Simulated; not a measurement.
# Sb2Zr2S2H2O2I2, a composed functional: a self-consistent calculation at fixed positions

Program: an electronic-structure code (development build), plane waves with its own PAW datasets. The cell is a stack of two films. It was generated, and needn't be a real material.

## Input

Lengths are in Å, energies in eV and positions fractional. Keys for the starting density, mixing and convergence are left out.

```yaml
crystal:
  lattice:
    - [8.894241, 0.084362, -0.094765]
    - [-0.035877, -3.631141, -0.0024]
    - [-0.079965, 0.004762, 7.468696]
  atoms:
    - { symbol: Sb, position: [0.888535, 0.855163, 0.445183] }
    - { symbol: Sb, position: [0.97485, 0.354049, 0.195753] }
    - { symbol: Zr, position: [0.287053, 0.358055, 0.085176] }
    - { symbol: Zr, position: [0.742364, 0.859919, 0.057235] }
    - { symbol: S, position: [0.569033, 0.356905, 0.256597] }
    - { symbol: S, position: [0.284135, 0.86209, 0.384002] }
    - { symbol: H, position: [0.497012, 0.992423, 0.850486] }
    - { symbol: H, position: [0.232643, 0.490676, 0.620305] }
    - { symbol: O, position: [0.364594, 0.487983, 0.849806] }
    - { symbol: O, position: [0.363082, 0.998513, 0.616905] }
    - { symbol: I, position: [0.035715, 0.999642, 0.854775] }
    - { symbol: I, position: [0.694863, 0.49399, 0.621033] }
kpoints:
  mp_grid: { grid: [2, 5, 3], shift: [0.0, 0.0, 0.5] }
magnetization:
  spin_polarized: false
scf:
  occupations: { method: fermi_dirac }
  lower_state_search: "off"
hamiltonian:
  pseudopotentials: { kind: paw }
  xc: { exchange: r2scan, correlation: pbesol }
basis:
  ecutwfc: 500
```

## Result

- Free energy: -39478.0801 eV per cell, -3289.8400 eV per atom (its zero depends on the PAW datasets)
- Energy extrapolated to zero smearing: -39478.0001 eV per cell
- Valence electrons: 114
- k-points at the start of the run: 16
- Spin: not polarised

Electrons near each atom are the smooth valence density's integral over a sphere (radii in Å: Sb 1.40, Zr 1.40, S 1.32, H 0.66, O 0.95, I 1.40). The spheres may overlap, only waves up to 11 Å⁻¹ are summed, and the values aren't ionic charges.

| Atom | Electrons |
|---|---|
| Sb 1 | 13.28 |
| Sb 2 | 13.40 |
| Zr 3 | 10.00 |
| Zr 4 | 9.79 |
| S 5 | 5.26 |
| S 6 | 5.22 |
| H 7 | 0.45 |
| H 8 | 0.34 |
| O 9 | 5.54 |
| O 10 | 5.36 |
| I 11 | 15.17 |
| I 12 | 15.17 |

Long-wave Fourier components of the smooth valence density, as its integral over the cell times exp(-iG·r), in electrons:

| h k l | d, Å | Re | Im |
|---|---|---|---|
| 1 0 0 | 8.891 | 16.7 | 9.99 |
| 0 0 1 | 7.467 | 3.52 | -2.33 |
| 1 0 -1 | 5.779 | 3.55 | -6.07 |
| 1 0 1 | 5.659 | 8.16 | -20.1 |
| 2 0 0 | 4.446 | -3.23 | 12.6 |
| 2 0 -1 | 3.856 | -2.39 | -2.74 |
| 2 0 1 | 3.785 | 14.1 | -8.39 |
| 0 0 2 | 3.734 | 1.76 | -7.81 |
| 0 1 0 | 3.631 | 0.05 | -1.10 |
| 1 0 -2 | 3.469 | -13.1 | -7.38 |
| 1 0 2 | 3.417 | 9.20 | 18.7 |
| 1 -1 0 | 3.384 | 25.2 | -5.12 |
| 1 1 0 | 3.339 | 4.34 | -2.55 |
| 0 1 -1 | 3.267 | 6.43 | -16.0 |

This state isn't known to be the ground state.
